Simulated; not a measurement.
# Sn4Ni4Gd4, PBEsol: a self-consistent calculation at fixed positions

Program: an electronic-structure code (development build), plane waves with its own PAW datasets. The cell is a known structure type with other elements put in, at an estimated volume. It was generated, and needn't be a real material.

## Input

Lengths are in Å, energies in eV and positions fractional. Keys for the starting density, mixing and convergence are left out.

```yaml
crystal:
  lattice:
    - [7.045262, 0.0, 0.0]
    - [0.0, 4.475402, 0.0]
    - [0.0, 0.0, 7.696953]
  atoms:
    - { symbol: Sn, position: [0.301, 0.25, 0.41] }
    - { symbol: Sn, position: [0.199, 0.75, 0.91] }
    - { symbol: Sn, position: [0.801, 0.25, 0.09] }
    - { symbol: Sn, position: [0.699, 0.75, 0.59] }
    - { symbol: Ni, position: [0.199, 0.25, 0.09] }
    - { symbol: Ni, position: [0.301, 0.75, 0.59] }
    - { symbol: Ni, position: [0.699, 0.25, 0.41] }
    - { symbol: Ni, position: [0.801, 0.75, 0.91] }
    - { symbol: Gd, position: [0.0, 0.25, 0.7] }
    - { symbol: Gd, position: [0.5, 0.75, 0.2] }
    - { symbol: Gd, position: [0.5, 0.25, 0.8] }
    - { symbol: Gd, position: [0.0, 0.75, 0.3] }
kpoints:
  mp_grid: { grid: [3, 4, 3], shift: [0.0, 0.0, 0.5] }
magnetization:
  spin_polarized: false
scf:
  occupations: { method: fermi_dirac }
  lower_state_search: "off"
hamiltonian:
  pseudopotentials: { kind: paw }
  xc: pbesol
basis:
  ecutwfc: 420
```

## Result

- Free energy: -83911.0659 eV per cell, -6992.5888 eV per atom (its zero depends on the PAW datasets)
- Energy extrapolated to zero smearing: -83909.3692 eV per cell
- Valence electrons: 200
- k-points at the start of the run: 12
- Spin: not polarised

Electrons near each atom are the smooth valence density's integral over a sphere (radii in Å: Sn 1.40, Ni 1.38, Gd 1.40). The spheres may overlap, only waves up to 11 Å⁻¹ are summed, and the values aren't ionic charges.

| Atom | Electrons |
|---|---|
| Sn 1 | 12.50 |
| Sn 2 | 12.50 |
| Sn 3 | 12.50 |
| Sn 4 | 12.50 |
| Ni 5 | 17.63 |
| Ni 6 | 17.63 |
| Ni 7 | 17.63 |
| Ni 8 | 17.63 |
| Gd 9 | 15.93 |
| Gd 10 | 15.93 |
| Gd 11 | 15.93 |
| Gd 12 | 15.93 |

Long-wave Fourier components of the smooth valence density, as its integral over the cell times exp(-iG·r), in electrons:

| h k l | d, Å | Re | Im |
|---|---|---|---|
| 1 0 1 | 5.197 | 11.4 | 0.00 |
| 1 0 -1 | 5.197 | 11.4 | 0.00 |
| 0 1 1 | 3.869 | -5.48 | 0.00 |
| 0 1 -1 | 3.869 | 5.48 | 0.00 |
| 0 0 2 | 3.849 | 1.58 | 0.00 |
| 2 0 0 | 3.523 | -29.1 | 0.00 |
| 1 1 1 | 3.391 | -17.2 | 0.00 |
| 1 1 -1 | 3.391 | -17.2 | 0.00 |
| 1 -1 1 | 3.391 | 17.2 | 0.00 |
| 1 -1 -1 | 3.391 | 17.2 | 0.00 |
| 1 0 2 | 3.377 | -18.5 | 0.00 |
| 1 0 -2 | 3.377 | 18.5 | 0.00 |
| 2 0 1 | 3.203 | -6.90 | 0.00 |
| 2 0 -1 | 3.203 | 6.90 | 0.00 |

This state isn't known to be the ground state.
